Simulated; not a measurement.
# CuSrNa2O2, PBE with spin-orbit coupling: a self-consistent calculation at fixed positions

Program: an electronic-structure code (development build), plane waves with its own PAW datasets. The cell is a known structure type with other elements put in, at an estimated volume. It was generated, and needn't be a real material.

## Input

Lengths are in Å, energies in eV and positions fractional. Keys for the starting density, mixing and convergence are left out.

```yaml
crystal:
  lattice:
    - [0.0, 4.310356, 0.0]
    - [4.310356, 0.0, 0.0]
    - [2.155178, 2.155178, -5.424554]
  atoms:
    - { symbol: Cu, position: [0.0, 0.0, 0.0], spin: 1, spin_axis: [0.34637, 0.34637, -0.87181] }
    - { symbol: Sr, position: [0.581, 0.581, 0.838] }
    - { symbol: Na, position: [0.266, 0.766, 0.468] }
    - { symbol: Na, position: [0.766, 0.266, 0.468] }
    - { symbol: O, position: [0.833, 0.833, 0.334] }
    - { symbol: O, position: [0.159, 0.159, 0.682] }
kpoints:
  mp_grid: { grid: [5, 5, 4], shift: [0.0, 0.0, 0.0] }
magnetization:
  noncollinear: true
  spin_orbit: true
scf:
  occupations: { method: fermi_dirac }
hamiltonian:
  pseudopotentials: { kind: paw_fr }
  xc: pbe
basis:
  ecutwfc: 420
```

## Result

- Free energy: -14278.9533 eV per cell, -2379.8256 eV per atom (its zero depends on the PAW datasets)
- Energy extrapolated to zero smearing: -14278.9116 eV per cell
- Valence electrons: 59
- k-points at the start of the run: 55
- Spin: spinor wavefunctions, with every site's spin moment under 0.01 μB

Electrons near each atom are the smooth valence density's integral over a sphere (radii in Å: Cu 1.40, Sr 1.40, Na 1.40, O 0.95). The spheres may overlap, only waves up to 11 Å⁻¹ are summed, and the values aren't ionic charges.

| Atom | Electrons |
|---|---|
| Cu 1 | 19.50 |
| Sr 2 | 8.04 |
| Na 3 | 8.53 |
| Na 4 | 8.53 |
| O 5 | 5.65 |
| O 6 | 5.66 |

Long-wave Fourier components of the smooth valence density, as its integral over the cell times exp(-iG·r), in electrons:

| h k l | d, Å | Re | Im |
|---|---|---|---|
| 0 0 1 | 5.425 | 0.46 | 3.33 |
| 0 1 0 | 4.006 | 16.3 | 3.14 |
| 0 1 1 | 4.006 | 16.3 | -3.14 |
| 1 0 0 | 4.006 | 16.3 | 3.14 |
| 1 0 1 | 4.006 | 16.3 | -3.14 |
| 1 1 1 | 3.048 | 15.0 | 0.00 |
| 1 -1 0 | 3.048 | 15.0 | 0.00 |
| 0 1 2 | 2.770 | 5.24 | -3.52 |
| 0 1 -1 | 2.770 | 5.24 | 3.52 |
| 1 0 2 | 2.770 | 5.24 | -3.52 |
| 1 0 -1 | 2.770 | 5.24 | 3.52 |
| 0 0 2 | 2.712 | 19.1 | 9.22 |
| 1 1 0 | 2.657 | 24.2 | -6.11 |
| 1 1 2 | 2.657 | 24.2 | 6.11 |

This state isn't known to be the ground state.
